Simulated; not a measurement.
# K2YbF6Li, LDA +U: a self-consistent calculation at fixed positions

Program: an electronic-structure code (development build), plane waves with its own PAW datasets. The cell is a known structure type with other elements put in, at an estimated volume. It was generated, and needn't be a real material.

## Input

Lengths are in Å, energies in eV and positions fractional. Keys for the starting density, mixing and convergence are left out.

```yaml
crystal:
  lattice:
    - [0.0, 4.17346536, 4.17346536]
    - [4.17346536, 0.0, 4.17346536]
    - [4.17346536, 4.17346536, 0.0]
  symmetry: { detect: false, time_reversal: true }
  atoms:
    - { symbol: K, position: [0.25, 0.25, 0.25] }
    - { symbol: K, position: [0.75, 0.75, 0.75] }
    - { symbol: Yb, position: [0.0, 0.0, 0.0], spin: 1.0 }
    - { symbol: F, position: [0.7658, 0.2342, 0.2342] }
    - { symbol: F, position: [0.2342, 0.7658, 0.2342] }
    - { symbol: F, position: [0.2342, 0.7658, 0.7658] }
    - { symbol: F, position: [0.7658, 0.2342, 0.7658] }
    - { symbol: F, position: [0.2342, 0.2342, 0.7658] }
    - { symbol: F, position: [0.7658, 0.7658, 0.2342] }
    - { symbol: Li, position: [0.5, 0.5, 0.5] }
kpoints:
  mp_grid: { grid: [4, 4, 4], shift: [0.0, 0.0, 0.0] }
magnetization:
  spin_polarized: true
scf:
  occupations: { method: fermi_dirac }
  lower_state_search: "off"
hamiltonian:
  pseudopotentials: { kind: paw }
  xc: lda
  hubbard:
    projectors: all-electron-ortho-atomic
    sites: [{ l: f, u_eff: 7.26, site: 2 }]
basis:
  ecutwfc: 420
```

## Result

- Free energy: -21530.5484 eV per cell, -2153.0548 eV per atom (its zero depends on the PAW datasets)
- Energy extrapolated to zero smearing: -21530.5484 eV per cell
- Valence electrons: 87
- k-points at the start of the run: 36
- Spin: collinear
- Total spin moment of the cell: about 1.0 μB

Electrons near each atom are the smooth valence density's integral over a sphere (radii in Å: K 1.40, Yb 1.40, F 0.96, Li 1.40). The spheres may overlap, only waves up to 11 Å⁻¹ are summed, and the values aren't ionic charges. The spin moments are the program's own, from other spheres that don't overlap.

| Atom | Electrons | Spin moment, μB |
|---|---|---|
| K 1 | 7.80 | 0.00 |
| K 2 | 7.80 | 0.00 |
| Yb 3 | 23.37 | 0.96 |
| F 4 | 6.75 | 0.00 |
| F 5 | 6.75 | 0.00 |
| F 6 | 6.75 | 0.00 |
| F 7 | 6.75 | 0.00 |
| F 8 | 6.75 | 0.00 |
| F 9 | 6.75 | 0.00 |
| Li 10 | 2.70 | 0.00 |

Eigenvalues of the Hubbard occupation matrices (spin up; spin down):

- Yb 3 4f: 1.00 1.00 1.00 1.00 1.00 1.00 1.00; 0.03 1.00 1.00 1.00 1.00 1.00 1.00

Long-wave Fourier components of the smooth valence density, as its integral over the cell times exp(-iG·r), in electrons:

| h k l | d, Å | Re | Im |
|---|---|---|---|
| 0 0 1 | 4.819 | 21.6 | 0.00 |
| 0 1 0 | 4.819 | 21.6 | 0.00 |
| 1 0 0 | 4.819 | 21.6 | 0.00 |
| 1 1 1 | 4.819 | 21.6 | 0.00 |
| 0 1 1 | 4.173 | 21.3 | 0.00 |
| 1 0 1 | 4.173 | 21.3 | 0.00 |
| 1 1 0 | 4.173 | 21.3 | 0.00 |
| 0 1 -1 | 2.951 | 17.4 | 0.00 |
| 1 0 -1 | 2.951 | 17.4 | 0.00 |
| 1 1 2 | 2.951 | 17.4 | 0.00 |
| 1 2 1 | 2.951 | 17.4 | 0.00 |
| 1 -1 0 | 2.951 | 17.4 | 0.00 |
| 2 1 1 | 2.951 | 17.4 | 0.00 |
| 0 1 2 | 2.517 | 11.9 | 0.00 |

This state isn't known to be the ground state.
